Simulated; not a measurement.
# Pt2, PBE with spin-orbit coupling: a self-consistent calculation at fixed positions

Program: an electronic-structure code (development build), plane waves with its own PAW datasets. The cell is a known structure type with other elements put in, at an estimated volume. It was generated, and needn't be a real material.

## Input

Lengths are in Å, energies in eV and positions fractional. Keys for the starting density, mixing and convergence are left out.

```yaml
crystal:
  lattice:
    - [1.493016, 2.585977, 0.0]
    - [-1.493016, 2.585977, 0.0]
    - [0.0, 0.0, 4.687602]
  atoms:
    - { symbol: Pt, position: [0.33333, 0.33334, 0.25] }
    - { symbol: Pt, position: [0.66666, 0.66667, 0.75] }
kpoints:
  mp_grid: { grid: [7, 7, 4], shift: [0.0, 0.0, 0.5] }
magnetization:
  noncollinear: true
  spin_orbit: true
scf:
  occupations: { method: gaussian, width: 0.0238 }
hamiltonian:
  pseudopotentials: { kind: paw_fr }
  xc: pbe
basis:
  ecutwfc: 420
```

## Result

- Free energy: -25114.7462 eV per cell, -12557.3731 eV per atom (its zero depends on the PAW datasets)
- Energy extrapolated to zero smearing: -25114.7448 eV per cell
- Valence electrons: 36
- k-points at the start of the run: 16
- Spin: spinor wavefunctions, with every site's spin moment under 0.01 μB

Electrons near each atom are the smooth valence density's integral over a sphere (radii in Å: Pt 1.40). The spheres may overlap, only waves up to 11 Å⁻¹ are summed, and the values aren't ionic charges.

| Atom | Electrons |
|---|---|
| Pt 1 | 16.70 |
| Pt 2 | 16.70 |

Long-wave Fourier components of the smooth valence density, as its integral over the cell times exp(-iG·r), in electrons:

| h k l | d, Å | Re | Im |
|---|---|---|---|
| 1 1 0 | 2.586 | -9.21 | 0.00 |
| 0 1 0 | 2.586 | -9.21 | 0.00 |
| 1 0 0 | 2.586 | -9.21 | 0.00 |
| 0 0 2 | 2.344 | -16.2 | 0.00 |
| 1 1 1 | 2.264 | 13.4 | 0.00 |
| 1 1 -1 | 2.264 | -13.4 | 0.00 |
| 0 1 1 | 2.264 | -13.4 | 0.00 |
| 0 1 -1 | 2.264 | 13.4 | 0.00 |
| 1 0 1 | 2.264 | -13.4 | 0.00 |
| 1 0 -1 | 2.264 | 13.4 | 0.00 |
| 0 1 2 | 1.737 | 4.84 | 0.00 |
| 0 1 -2 | 1.737 | 4.84 | 0.00 |
| 1 0 2 | 1.737 | 4.84 | 0.00 |
| 1 0 -2 | 1.737 | 4.84 | 0.00 |

A later search on this cell and these settings reached a state 1.3 meV per atom lower, so the state above isn't the ground state.
